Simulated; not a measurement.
# Cs2CdCl4, PBE +U: a self-consistent calculation at fixed positions

Program: an electronic-structure code (development build), plane waves with its own PAW datasets. The cell is strained, with displaced atoms. It was generated, and needn't be a real material.

## Input

Lengths are in Å, energies in eV and positions fractional. Keys for the starting density, mixing and convergence are left out.

```yaml
crystal:
  lattice:
    - [-0.022167, 5.278531, -0.025247]
    - [5.485895, -0.022167, -0.071851]
    - [2.847153, 2.668693, -8.756616]
  atoms:
    - { symbol: Cs, position: [0.353984, 0.348024, 0.284916] }
    - { symbol: Cs, position: [0.644409, 0.64428, 0.714171] }
    - { symbol: Cd, position: [0.988181, 0.006997, 0.000243] }
    - { symbol: Cl, position: [0.152598, 0.139904, 0.705679] }
    - { symbol: Cl, position: [0.855593, 0.867513, 0.297759] }
    - { symbol: Cl, position: [0.496722, 0.997292, 6.0e-05] }
    - { symbol: Cl, position: [0.999026, 0.488148, 0.006148] }
kpoints:
  mp_grid: { grid: [4, 4, 2], shift: [0.0, 0.5, 0.5] }
magnetization:
  spin_polarized: false
scf:
  occupations: { method: fermi_dirac }
  lower_state_search: "off"
hamiltonian:
  pseudopotentials: { kind: paw }
  xc: pbe
  hubbard:
    projectors: all-electron-ortho-atomic
    sites: [{ species: Cd, l: d, u_eff: 8.5 }]
basis:
  ecutwfc: 420
```

## Result

- Free energy: -23925.4444 eV per cell, -3417.9206 eV per atom (its zero depends on the PAW datasets)
- Energy extrapolated to zero smearing: -23925.4444 eV per cell
- Valence electrons: 66
- k-points at the start of the run: 16
- Spin: not polarised

Electrons near each atom are the smooth valence density's integral over a sphere (radii in Å: Cs 1.40, Cd 1.40, Cl 1.28). The spheres may overlap, only waves up to 11 Å⁻¹ are summed, and the values aren't ionic charges.

| Atom | Electrons |
|---|---|
| Cs 1 | 6.68 |
| Cs 2 | 6.67 |
| Cd 3 | 18.57 |
| Cl 4 | 6.20 |
| Cl 5 | 6.20 |
| Cl 6 | 6.23 |
| Cl 7 | 6.21 |

Eigenvalues of the Hubbard occupation matrices (for one spin):

- Cd 3 4d: 1.00 1.00 1.00 1.00 1.00

Long-wave Fourier components of the smooth valence density, as its integral over the cell times exp(-iG·r), in electrons:

| h k l | d, Å | Re | Im |
|---|---|---|---|
| 0 0 1 | 8.706 | 24.8 | -0.26 |
| 0 1 1 | 5.271 | 15.4 | -1.32 |
| 0 1 0 | 5.192 | 17.4 | -1.43 |
| 1 0 1 | 5.065 | 16.2 | 0.63 |
| 1 0 0 | 5.038 | 16.4 | 0.97 |
| 0 0 2 | 4.353 | 8.38 | -0.30 |
| 0 1 2 | 4.040 | 14.5 | 0.03 |
| 0 1 -1 | 3.935 | 15.1 | -0.84 |
| 1 0 2 | 3.924 | 14.6 | 1.19 |
| 1 0 -1 | 3.886 | 14.6 | 1.43 |
| 1 -1 0 | 3.819 | 24.0 | 1.93 |
| 1 1 1 | 3.787 | 23.9 | -0.20 |
| 1 -1 -1 | 3.512 | 1.23 | 1.89 |
| 1 1 2 | 3.505 | 1.65 | 0.39 |

This state isn't known to be the ground state.
